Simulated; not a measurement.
# Ag8Na6Sb2, r2SCAN: a self-consistent calculation at fixed positions

Program: an electronic-structure code (development build), plane waves with its own PAW datasets. The cell is a known structure type with other elements put in, at an estimated volume. It was generated, and needn't be a real material.

## Input

Lengths are in Å, energies in eV and positions fractional. Keys for the starting density, mixing and convergence are left out.

```yaml
crystal:
  lattice:
    - [6.483726, 0.0, 0.0]
    - [0.0, 7.378805, 0.0]
    - [-2.013535, 0.0, 5.71774]
  atoms:
    - { symbol: Ag, position: [0.232, 0.342, 0.471] }
    - { symbol: Ag, position: [0.768, 0.342, 0.029] }
    - { symbol: Ag, position: [0.768, 0.658, 0.529] }
    - { symbol: Ag, position: [0.232, 0.658, 0.971] }
    - { symbol: Na, position: [0.5, 0.394, 0.25] }
    - { symbol: Na, position: [0.5, 0.606, 0.75] }
    - { symbol: Sb, position: [0.0, 0.136, 0.25] }
    - { symbol: Sb, position: [0.0, 0.864, 0.75] }
    - { symbol: Ag, position: [0.203, 0.103, 0.0] }
    - { symbol: Ag, position: [0.797, 0.103, 0.5] }
    - { symbol: Ag, position: [0.797, 0.897, 0.0] }
    - { symbol: Ag, position: [0.203, 0.897, 0.5] }
    - { symbol: Na, position: [0.5, 0.874, 0.25] }
    - { symbol: Na, position: [0.5, 0.126, 0.75] }
    - { symbol: Na, position: [0.0, 0.619, 0.25] }
    - { symbol: Na, position: [0.0, 0.381, 0.75] }
kpoints:
  mp_grid: { grid: [3, 3, 3], shift: [0.0, 0.0, 0.5] }
magnetization:
  spin_polarized: false
scf:
  occupations: { method: fermi_dirac, width: 0.0258 }
  lower_state_search: "off"
hamiltonian:
  pseudopotentials: { kind: paw }
  xc: r2scan
basis:
  ecutwfc: 500
```

## Result

- Free energy: -82743.0632 eV per cell, -5171.4414 eV per atom (its zero depends on the PAW datasets)
- Energy extrapolated to zero smearing: -82743.0571 eV per cell
- Valence electrons: 236
- k-points at the start of the run: 10
- Spin: not polarised

Electrons near each atom are the smooth valence density's integral over a sphere (radii in Å: Ag 1.40, Na 1.40, Sb 1.40). The spheres may overlap, only waves up to 11 Å⁻¹ are summed, and the values aren't ionic charges.

| Atom | Electrons |
|---|---|
| Ag 1 | 18.44 |
| Ag 2 | 18.44 |
| Ag 3 | 18.44 |
| Ag 4 | 18.44 |
| Na 5 | 8.61 |
| Na 6 | 8.61 |
| Sb 7 | 14.35 |
| Sb 8 | 14.35 |
| Ag 9 | 18.53 |
| Ag 10 | 18.53 |
| Ag 11 | 18.53 |
| Ag 12 | 18.53 |
| Na 13 | 8.68 |
| Na 14 | 8.68 |
| Na 15 | 8.70 |
| Na 16 | 8.70 |

Long-wave Fourier components of the smooth valence density, as its integral over the cell times exp(-iG·r), in electrons:

| h k l | d, Å | Re | Im |
|---|---|---|---|
| 0 1 0 | 7.379 | 21.6 | 0.00 |
| 1 0 0 | 6.116 | 36.9 | 0.00 |
| 1 1 0 | 4.709 | 16.3 | 0.00 |
| 1 -1 0 | 4.709 | 16.3 | 0.00 |
| 0 1 1 | 4.520 | -15.1 | 0.00 |
| 0 1 -1 | 4.520 | 15.1 | 0.00 |
| 1 1 -1 | 4.200 | 23.8 | 0.00 |
| 1 -1 -1 | 4.200 | -23.8 | 0.00 |
| 0 2 0 | 3.689 | -6.08 | 0.00 |
| 1 1 1 | 3.250 | 5.63 | 0.00 |
| 1 -1 1 | 3.250 | -5.63 | 0.00 |
| 1 2 0 | 3.159 | -2.84 | 0.00 |
| 1 -2 0 | 3.159 | -2.84 | 0.00 |
| 0 2 1 | 3.100 | 3.55 | 0.00 |

This state isn't known to be the ground state.
